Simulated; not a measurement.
# YHRu2O6, a composed functional: a self-consistent calculation at fixed positions

Program: an electronic-structure code (development build), plane waves with its own PAW datasets. The cell is a known structure type with other elements put in, at an estimated volume. It was generated, and needn't be a real material.

## Input

Lengths are in Å, energies in eV and positions fractional. Keys for the starting density, mixing and convergence are left out.

```yaml
crystal:
  lattice:
    - [0.0, 3.703051, 3.703051]
    - [3.703051, 0.0, 3.703051]
    - [3.703051, 3.703051, 0.0]
  atoms:
    - { symbol: "Y", position: [0.0, 0.0, 0.0] }
    - { symbol: H, position: [0.5, 0.5, 0.5] }
    - { symbol: Ru, position: [0.25, 0.25, 0.25] }
    - { symbol: Ru, position: [0.75, 0.75, 0.75] }
    - { symbol: O, position: [0.74, 0.26, 0.26] }
    - { symbol: O, position: [0.26, 0.74, 0.26] }
    - { symbol: O, position: [0.26, 0.74, 0.74] }
    - { symbol: O, position: [0.74, 0.26, 0.74] }
    - { symbol: O, position: [0.26, 0.26, 0.74] }
    - { symbol: O, position: [0.74, 0.74, 0.26] }
kpoints:
  mp_grid: { grid: [4, 4, 4], shift: [0.0, 0.0, 0.0] }
magnetization:
  spin_polarized: false
scf:
  occupations: { method: fermi_dirac }
  lower_state_search: "off"
hamiltonian:
  pseudopotentials: { kind: paw }
  xc: { exchange: b88, correlation: lda }
basis:
  ecutwfc: 420
```

## Result

- Free energy: -19248.9928 eV per cell, -1924.8993 eV per atom (its zero depends on the PAW datasets)
- Energy extrapolated to zero smearing: -19248.7252 eV per cell
- Valence electrons: 80
- k-points at the start of the run: 8
- Spin: not polarised

Electrons near each atom are the smooth valence density's integral over a sphere (radii in Å: Y 1.40, H 0.66, Ru 1.40, O 0.95). The spheres may overlap, only waves up to 11 Å⁻¹ are summed, and the values aren't ionic charges.

| Atom | Electrons |
|---|---|
| Y 1 | 10.98 |
| H 2 | 0.38 |
| Ru 3 | 14.34 |
| Ru 4 | 14.34 |
| O 5 | 5.58 |
| O 6 | 5.58 |
| O 7 | 5.58 |
| O 8 | 5.58 |
| O 9 | 5.58 |
| O 10 | 5.58 |

Long-wave Fourier components of the smooth valence density, as its integral over the cell times exp(-iG·r), in electrons:

| h k l | d, Å | Re | Im |
|---|---|---|---|
| 0 1 0 | 4.276 | 4.79 | 0.00 |
| 1 0 0 | 4.276 | 4.79 | 0.00 |
| 0 0 1 | 4.276 | 4.79 | 0.00 |
| 1 1 1 | 4.276 | 4.79 | 0.00 |
| 1 1 0 | 3.703 | -4.97 | 0.00 |
| 0 1 1 | 3.703 | -4.97 | 0.00 |
| 1 0 1 | 3.703 | -4.97 | 0.00 |
| 1 -1 0 | 2.619 | 13.9 | 0.00 |
| 0 1 -1 | 2.619 | 13.9 | 0.00 |
| 1 0 -1 | 2.619 | 13.9 | 0.00 |
| 1 2 1 | 2.619 | 13.9 | 0.00 |
| 2 1 1 | 2.619 | 13.9 | 0.00 |
| 1 1 2 | 2.619 | 13.9 | 0.00 |
| 0 2 1 | 2.233 | 3.70 | 0.00 |

This state isn't known to be the ground state.
